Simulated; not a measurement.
# K2MnSe2O6, PBE: a self-consistent calculation at fixed positions

Program: an electronic-structure code (development build), plane waves with its own PAW datasets. The cell is a slab in vacuum. It was generated, and needn't be a real material.

## Input

Lengths are in Å, energies in eV and positions fractional. Keys for the starting density, mixing and convergence are left out.

```yaml
crystal:
  lattice:
    - [7.020048, 0.0, 0.0]
    - [-2.295047, 5.169551, 0.0]
    - [0.0, 0.0, 20.84856512]
  atoms:
    - { symbol: K, position: [0.527539, 0.313113, 0.45234424] }
    - { symbol: K, position: [0.227649, 0.166101, 0.59229808] }
    - { symbol: Mn, position: [0.978657, 0.034834, 0.40770192] }
    - { symbol: Se, position: [0.731972, 0.919099, 0.55113146] }
    - { symbol: Se, position: [0.01622, 0.558655, 0.49395005] }
    - { symbol: O, position: [0.698173, 0.901314, 0.47180306] }
    - { symbol: O, position: [0.595647, 0.087961, 0.5798299] }
    - { symbol: O, position: [0.59384, 0.61802, 0.57954628] }
    - { symbol: O, position: [0.056662, 0.582221, 0.57395584] }
    - { symbol: O, position: [0.160345, 0.868798, 0.46654029] }
    - { symbol: O, position: [0.158765, 0.392782, 0.46631519] }
kpoints:
  mp_grid: { grid: [3, 4, 1], shift: [0.0, 0.5, 0.0] }
magnetization:
  spin_polarized: true
scf:
  occupations: { method: fermi_dirac }
hamiltonian:
  pseudopotentials: { kind: paw }
  xc: pbe
efield:
  axis: 3
  dipole_correction: true
  amplitude: -0.099
basis:
  ecutwfc: 420
```

## Result

- Free energy: -21312.0126 eV per cell, -1937.4557 eV per atom (its zero depends on the PAW datasets)
- Energy extrapolated to zero smearing: -21311.9415 eV per cell
- Valence electrons: 101
- k-points at the start of the run: 6
- Spin: collinear
- Total spin moment of the cell: about 5.1 μB

Electrons near each atom are the smooth valence density's integral over a sphere (radii in Å: K 1.40, Mn 1.40, Se 1.40, O 0.95). The spheres may overlap, only waves up to 11 Å⁻¹ are summed, and the values aren't ionic charges. The spin moments are the program's own, from other spheres that don't overlap.

| Atom | Electrons | Spin moment, μB |
|---|---|---|
| K 1 | 7.82 | 0.00 |
| K 2 | 7.81 | 0.00 |
| Mn 3 | 13.71 | 4.16 |
| Se 4 | 16.96 | 0.00 |
| Se 5 | 16.72 | 0.00 |
| O 6 | 5.76 | 0.05 |
| O 7 | 5.64 | -0.08 |
| O 8 | 5.67 | -0.07 |
| O 9 | 5.66 | -0.01 |
| O 10 | 5.70 | 0.05 |
| O 11 | 5.70 | 0.05 |

Long-wave Fourier components of the smooth valence density, as its integral over the cell times exp(-iG·r), in electrons:

| h k l | d, Å | Re | Im |
|---|---|---|---|
| 0 0 1 | 20.849 | -92.5 | 3.54 |
| 0 0 2 | 10.424 | 69.9 | -5.85 |
| 0 0 3 | 6.949 | -40.1 | 5.98 |
| 1 0 0 | 6.416 | 19.6 | 8.58 |
| 1 0 1 | 6.132 | -20.5 | -16.9 |
| 1 0 -1 | 6.132 | -15.5 | 0.51 |
| 1 0 2 | 5.464 | 19.4 | 21.3 |
| 1 0 -2 | 5.464 | 8.63 | -7.41 |
| 0 0 4 | 5.212 | 11.6 | -3.58 |
| 1 -1 0 | 5.182 | 7.29 | 9.52 |
| 0 1 0 | 5.170 | 12.1 | 3.60 |
| 1 -1 1 | 5.029 | -5.83 | -12.7 |
| 1 -1 -1 | 5.029 | -3.24 | -4.76 |
| 0 1 1 | 5.018 | -12.3 | -6.98 |

This state isn't known to be the ground state.
